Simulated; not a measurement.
# Se2Cu2Be2O2, PBE with spin-orbit coupling: a self-consistent calculation at fixed positions

Program: an electronic-structure code (development build), plane waves with its own PAW datasets. The cell is a known structure type with other elements put in, at an estimated volume. It was generated, and needn't be a real material.

## Input

Lengths are in Å, energies in eV and positions fractional. Keys for the starting density, mixing and convergence are left out.

```yaml
crystal:
  lattice:
    - [3.59549077, 0.0, 0.0]
    - [0.0, 3.59549077, 0.0]
    - [0.0, 0.0, 7.65100483]
  atoms:
    - { symbol: Se, position: [0.25, 0.25, 0.67] }
    - { symbol: Se, position: [0.75, 0.75, 0.33] }
    - { symbol: Cu, position: [0.25, 0.75, 0.5], spin: 1, spin_axis: [0.0, 0.0, 1.0] }
    - { symbol: Cu, position: [0.75, 0.25, 0.5], spin: 1, spin_axis: [0.0, 0.0, 1.0] }
    - { symbol: Be, position: [0.25, 0.25, 0.1508] }
    - { symbol: Be, position: [0.75, 0.75, 0.8492] }
    - { symbol: O, position: [0.25, 0.75, 0.0] }
    - { symbol: O, position: [0.75, 0.25, 0.0] }
kpoints:
  mp_grid: { grid: [5, 5, 3], shift: [0.5, 0.5, 0.0] }
magnetization:
  noncollinear: true
  spin_orbit: true
scf:
  occupations: { method: fermi_dirac }
hamiltonian:
  pseudopotentials: { kind: paw_fr }
  xc: pbe
basis:
  ecutwfc: 420
```

## Result

- Free energy: -25503.9184 eV per cell, -3187.9898 eV per atom (its zero depends on the PAW datasets)
- Energy extrapolated to zero smearing: -25503.8213 eV per cell
- Valence electrons: 86
- k-points at the start of the run: 12
- Spin: spinor wavefunctions, with every site's spin moment under 0.01 μB

Electrons near each atom are the smooth valence density's integral over a sphere (radii in Å: Se 1.40, Cu 1.40, Be 1.31, O 0.95). The spheres may overlap, only waves up to 11 Å⁻¹ are summed, and the values aren't ionic charges.

| Atom | Electrons |
|---|---|
| Se 1 | 15.53 |
| Se 2 | 15.53 |
| Cu 3 | 19.57 |
| Cu 4 | 19.57 |
| Be 5 | 1.32 |
| Be 6 | 1.32 |
| O 7 | 5.41 |
| O 8 | 5.41 |

Long-wave Fourier components of the smooth valence density, as its integral over the cell times exp(-iG·r), in electrons:

| h k l | d, Å | Re | Im |
|---|---|---|---|
| 0 0 1 | 7.651 | -37.1 | 0.00 |
| 0 0 2 | 3.825 | 28.4 | 0.00 |
| 0 1 1 | 3.254 | 19.3 | 0.00 |
| 0 1 -1 | 3.254 | -19.3 | 0.00 |
| 1 0 1 | 3.254 | 19.3 | 0.00 |
| 1 0 -1 | 3.254 | -19.3 | 0.00 |
| 0 1 2 | 2.620 | -17.1 | 0.00 |
| 0 1 -2 | 2.620 | 17.1 | 0.00 |
| 1 0 2 | 2.620 | -17.1 | 0.00 |
| 1 0 -2 | 2.620 | 17.1 | 0.00 |
| 0 0 3 | 2.550 | -0.04 | 0.00 |
| 1 1 0 | 2.542 | 14.9 | 0.00 |
| 1 -1 0 | 2.542 | -14.9 | 0.00 |
| 1 1 1 | 2.413 | -9.73 | 0.00 |

A later search on this cell and these settings reached a state 3.1 meV per atom lower, so the state above isn't the ground state.
